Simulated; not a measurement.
# Cl8Br2, r2SCAN: a self-consistent calculation at fixed positions

Program: an electronic-structure code (development build), plane waves with its own PAW datasets. The cell is a known structure type with other elements put in, then strained and with its atoms displaced. It was generated, and needn't be a real material.

## Input

Lengths are in Å, energies in eV and positions fractional. Keys for the starting density, mixing and convergence are left out.

```yaml
crystal:
  lattice:
    - [6.773471, -0.064575, 0.069511]
    - [-0.075193, 7.961292, -0.194917]
    - [-2.137256, -0.134386, 6.284211]
  atoms:
    - { symbol: Cl, position: [0.205156, 0.118832, 0.011642] }
    - { symbol: Cl, position: [0.7892, 0.109021, 0.499014] }
    - { symbol: Cl, position: [0.790215, 0.889142, 0.985347] }
    - { symbol: Cl, position: [0.243928, 0.895061, 0.504438] }
    - { symbol: Br, position: [0.987233, 0.17486, 0.242177] }
    - { symbol: Br, position: [0.988647, 0.842265, 0.756067] }
    - { symbol: Cl, position: [0.73274, 0.367006, 0.014287] }
    - { symbol: Cl, position: [0.250343, 0.349309, 0.494657] }
    - { symbol: Cl, position: [0.256762, 0.638179, 0.965395] }
    - { symbol: Cl, position: [0.743855, 0.669339, 0.52967] }
kpoints:
  mp_grid: { grid: [3, 3, 3], shift: [0.0, 0.5, 0.5] }
magnetization:
  spin_polarized: false
scf:
  occupations: { method: fermi_dirac }
  lower_state_search: "off"
hamiltonian:
  pseudopotentials: { kind: paw }
  xc: r2scan
basis:
  ecutwfc: 500
```

## Result

- Free energy: -14249.9241 eV per cell, -1424.9924 eV per atom (its zero depends on the PAW datasets)
- Energy extrapolated to zero smearing: -14249.7988 eV per cell
- Valence electrons: 70
- k-points at the start of the run: 14
- Spin: not polarised

Electrons near each atom are the smooth valence density's integral over a sphere (radii in Å: Cl 1.28, Br 1.40). The spheres may overlap, only waves up to 11 Å⁻¹ are summed, and the values aren't ionic charges.

| Atom | Electrons |
|---|---|
| Cl 1 | 6.04 |
| Cl 2 | 6.03 |
| Cl 3 | 6.07 |
| Cl 4 | 6.00 |
| Br 5 | 5.76 |
| Br 6 | 5.84 |
| Cl 7 | 6.00 |
| Cl 8 | 6.00 |
| Cl 9 | 6.01 |
| Cl 10 | 6.06 |

Long-wave Fourier components of the smooth valence density, as its integral over the cell times exp(-iG·r), in electrons:

| h k l | d, Å | Re | Im |
|---|---|---|---|
| 0 1 0 | 7.953 | 10.2 | -0.16 |
| 1 0 0 | 6.432 | 14.6 | 0.48 |
| 0 0 1 | 6.300 | 0.37 | 1.89 |
| 1 0 -1 | 5.430 | 1.34 | 0.51 |
| 1 -1 0 | 5.085 | 9.63 | 1.79 |
| 0 1 -1 | 5.060 | 9.39 | -0.16 |
| 1 1 0 | 4.921 | 7.47 | -0.27 |
| 0 1 1 | 4.825 | -12.4 | -0.54 |
| 1 1 -1 | 4.514 | 13.2 | 0.88 |
| 1 -1 -1 | 4.456 | -8.20 | -2.30 |
| 0 2 0 | 3.977 | -5.79 | 0.82 |
| 1 0 1 | 3.928 | 0.74 | 0.34 |
| 1 -1 1 | 3.595 | 3.34 | -0.10 |
| 1 1 1 | 3.453 | -2.25 | 0.13 |

This state isn't known to be the ground state.
